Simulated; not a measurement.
# Cu2Se2Co2O2, a composed functional: a self-consistent calculation at fixed positions

Program: an electronic-structure code (development build), plane waves with its own PAW datasets. The cell is a known structure type with other elements put in, then strained and with its atoms displaced. It was generated, and needn't be a real material.

## Input

Lengths are in Å, energies in eV and positions fractional. Keys for the starting density, mixing and convergence are left out.

```yaml
crystal:
  lattice:
    - [3.818163, -0.013895, -6.0e-05]
    - [-0.013895, 3.867945, -0.026755]
    - [-0.000135, -0.060518, 8.700846]
  atoms:
    - { symbol: Cu, position: [0.728873, 0.208526, 0.496222] }
    - { symbol: Cu, position: [0.264995, 0.754858, 0.476789] }
    - { symbol: Se, position: [0.213176, 0.250733, 0.324894] }
    - { symbol: Se, position: [0.730404, 0.743653, 0.64322] }
    - { symbol: Co, position: [0.225293, 0.748242, 0.000461] }
    - { symbol: Co, position: [0.740807, 0.24093, 0.024533] }
    - { symbol: O, position: [0.270375, 0.247872, 0.910184] }
    - { symbol: O, position: [0.762284, 0.716391, 0.077259] }
kpoints:
  mp_grid: { grid: [5, 5, 2], shift: [0.5, 0.0, 0.5] }
magnetization:
  spin_polarized: false
scf:
  occupations: { method: fermi_dirac }
  lower_state_search: "off"
hamiltonian:
  pseudopotentials: { kind: paw }
  xc:
    exchange: { pbe: { weight: 1.0, kappa: 0.723, mu: 0.2279 } }
    correlation: { pbe: { weight: 1.0, beta: 0.0388 } }
basis:
  ecutwfc: 420
```

## Result

- Free energy: -35637.5945 eV per cell, -4454.6993 eV per atom (its zero depends on the PAW datasets)
- Energy extrapolated to zero smearing: -35637.4079 eV per cell
- Valence electrons: 116
- k-points at the start of the run: 25
- Spin: not polarised

Electrons near each atom are the smooth valence density's integral over a sphere (radii in Å: Cu 1.40, Se 1.40, Co 1.39, O 0.95). The spheres may overlap, only waves up to 11 Å⁻¹ are summed, and the values aren't ionic charges.

| Atom | Electrons |
|---|---|
| Cu 1 | 18.89 |
| Cu 2 | 18.90 |
| Se 3 | 15.10 |
| Se 4 | 15.17 |
| Co 5 | 16.60 |
| Co 6 | 16.66 |
| O 7 | 5.48 |
| O 8 | 5.61 |

Long-wave Fourier components of the smooth valence density, as its integral over the cell times exp(-iG·r), in electrons:

| h k l | d, Å | Re | Im |
|---|---|---|---|
| 0 0 1 | 8.700 | -10.4 | -6.85 |
| 0 0 2 | 4.350 | 54.8 | -0.66 |
| 0 1 0 | 3.868 | 3.72 | 0.42 |
| 1 0 0 | 3.818 | -1.20 | 0.34 |
| 0 1 -1 | 3.553 | 10.9 | -2.00 |
| 0 1 1 | 3.516 | -19.6 | -2.20 |
| 1 0 -1 | 3.496 | 18.9 | 1.69 |
| 1 0 1 | 3.496 | -10.3 | -5.66 |
| 0 1 -2 | 2.910 | -15.0 | 3.64 |
| 0 0 3 | 2.900 | 16.0 | -6.44 |
| 0 1 2 | 2.871 | 23.3 | 6.08 |
| 1 0 -2 | 2.870 | -36.0 | 2.13 |
| 1 0 2 | 2.869 | 29.8 | 6.56 |
| 1 -1 0 | 2.727 | -23.2 | 2.37 |

This state isn't known to be the ground state.
